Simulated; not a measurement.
# DyPd3B, PBE: a self-consistent calculation at fixed positions

Program: an electronic-structure code (development build), plane waves with its own PAW datasets. The cell is a known structure type with other elements put in, then strained and with its atoms displaced. It was generated, and needn't be a real material.

## Input

Lengths are in Å, energies in eV and positions fractional. Keys for the starting density, mixing and convergence are left out.

```yaml
crystal:
  lattice:
    - [4.199953, -0.090611, -0.046846]
    - [-0.090611, 4.321291, 0.028515]
    - [-0.046846, 0.028515, 4.230668]
  atoms:
    - { symbol: Dy, position: [0.024347, 0.998302, 0.997804] }
    - { symbol: Pd, position: [0.976463, 0.499694, 0.48699] }
    - { symbol: Pd, position: [0.501508, 0.00593, 0.514965] }
    - { symbol: Pd, position: [0.491929, 0.492408, 0.989506] }
    - { symbol: B, position: [0.491086, 0.496456, 0.488882] }
kpoints:
  mp_grid: { grid: [4, 4, 4], shift: [0.5, 0.5, 0.0] }
magnetization:
  spin_polarized: false
scf:
  occupations: { method: fermi_dirac }
  lower_state_search: "off"
hamiltonian:
  pseudopotentials: { kind: paw }
  xc: pbe
basis:
  ecutwfc: 420
```

## Result

- Free energy: -31678.9997 eV per cell, -6335.7999 eV per atom (its zero depends on the PAW datasets)
- Energy extrapolated to zero smearing: -31678.5605 eV per cell
- Valence electrons: 77
- k-points at the start of the run: 32
- Spin: not polarised

Electrons near each atom are the smooth valence density's integral over a sphere (radii in Å: Dy 1.40, Pd 1.40, B 1.15). The spheres may overlap, only waves up to 11 Å⁻¹ are summed, and the values aren't ionic charges.

| Atom | Electrons |
|---|---|
| Dy 1 | 17.98 |
| Pd 2 | 17.55 |
| Pd 3 | 17.49 |
| Pd 4 | 17.53 |
| B 5 | 3.22 |

Long-wave Fourier components of the smooth valence density, as its integral over the cell times exp(-iG·r), in electrons:

| h k l | d, Å | Re | Im |
|---|---|---|---|
| 0 1 0 | 4.318 | -0.90 | -1.14 |
| 0 0 1 | 4.230 | -0.81 | 1.19 |
| 1 0 0 | 4.196 | -1.20 | -0.95 |
| 1 -1 0 | 3.075 | 2.36 | -4.09 |
| 0 1 1 | 3.041 | 2.50 | 1.64 |
| 1 0 -1 | 3.012 | 2.18 | -1.75 |
| 0 1 -1 | 3.003 | 2.33 | -1.49 |
| 1 1 0 | 2.948 | 2.27 | -1.73 |
| 1 0 1 | 2.947 | 2.52 | -6.73 |
| 1 -1 -1 | 2.517 | 39.4 | -0.67 |
| 1 -1 1 | 2.458 | 38.4 | 0.52 |
| 1 1 -1 | 2.426 | 38.1 | -0.25 |
| 1 1 1 | 2.411 | 37.5 | 0.91 |
| 0 2 0 | 2.159 | 34.7 | 0.43 |

This state isn't known to be the ground state.
